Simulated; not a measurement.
# Ta8C4, PBE with spin-orbit coupling: a self-consistent calculation at fixed positions

Program: an electronic-structure code (development build), plane waves with its own PAW datasets. The cell is a known structure type with other elements put in, then strained and with its atoms displaced. It was generated, and needn't be a real material.

## Input

Lengths are in Å, energies in eV and positions fractional. Keys for the starting density, mixing and convergence are left out.

```yaml
crystal:
  lattice:
    - [1.550517, 2.747533, -0.061367]
    - [-1.499925, 2.718324, -0.093256]
    - [0.197479, -0.552836, 19.894949]
  atoms:
    - { symbol: Ta, position: [0.393388, 0.374878, 0.139412] }
    - { symbol: Ta, position: [0.615879, 0.709735, 0.641404] }
    - { symbol: Ta, position: [0.254665, 0.385565, 0.382307] }
    - { symbol: Ta, position: [0.715758, 0.647548, 0.869122] }
    - { symbol: Ta, position: [0.057967, 0.030215, 0.491999] }
    - { symbol: Ta, position: [0.003869, 0.988353, 0.998097] }
    - { symbol: Ta, position: [0.961441, 0.982764, 0.74346] }
    - { symbol: Ta, position: [0.918134, 0.924105, 0.251228] }
    - { symbol: C, position: [0.595045, 0.661436, 0.066517] }
    - { symbol: C, position: [0.279909, 0.313107, 0.585226] }
    - { symbol: C, position: [0.63674, 0.612692, 0.441344] }
    - { symbol: C, position: [0.320324, 0.40999, 0.938586] }
kpoints:
  mp_grid: { grid: [7, 7, 1], shift: [0.5, 0.5, 0.0] }
magnetization:
  noncollinear: true
  spin_orbit: true
scf:
  occupations: { method: cold, width: 0.0133 }
hamiltonian:
  pseudopotentials: { kind: paw_fr }
  xc: pbe
basis:
  ecutwfc: 420
```

## Result

- Free energy: -80640.6939 eV per cell, -6720.0578 eV per atom (its zero depends on the PAW datasets)
- Energy extrapolated to zero smearing: -80640.6939 eV per cell
- Valence electrons: 120
- k-points at the start of the run: 25
- Spin: spinor wavefunctions, with every site's spin moment under 0.01 μB

Electrons near each atom are the smooth valence density's integral over a sphere (radii in Å: Ta 1.40, C 1.06). The spheres may overlap, only waves up to 11 Å⁻¹ are summed, and the values aren't ionic charges.

| Atom | Electrons |
|---|---|
| Ta 1 | 11.48 |
| Ta 2 | 11.85 |
| Ta 3 | 11.71 |
| Ta 4 | 11.34 |
| Ta 5 | 12.09 |
| Ta 6 | 11.89 |
| Ta 7 | 11.36 |
| Ta 8 | 11.19 |
| C 9 | 4.04 |
| C 10 | 4.01 |
| C 11 | 4.62 |
| C 12 | 4.24 |

Long-wave Fourier components of the smooth valence density, as its integral over the cell times exp(-iG·r), in electrons:

| h k l | d, Å | Re | Im |
|---|---|---|---|
| 0 0 1 | 19.868 | -1.05 | 0.83 |
| 0 0 2 | 9.934 | 5.37 | 0.11 |
| 0 0 3 | 6.623 | 1.05 | -3.26 |
| 0 0 4 | 4.967 | -0.33 | 12.2 |
| 0 0 5 | 3.974 | 1.11 | -5.90 |
| 0 0 6 | 3.311 | -0.51 | 1.98 |
| 0 0 7 | 2.838 | 4.40 | -0.56 |
| 1 1 0 | 2.729 | 7.84 | 3.70 |
| 1 1 -1 | 2.725 | -10.2 | 6.85 |
| 1 0 0 | 2.685 | 6.93 | 0.88 |
| 1 1 1 | 2.684 | 18.2 | 3.17 |
| 1 1 -2 | 2.671 | 1.15 | -5.83 |
| 1 0 -1 | 2.664 | 7.81 | 4.28 |
| 1 0 1 | 2.658 | -10.9 | 5.07 |

This state isn't known to be the ground state.
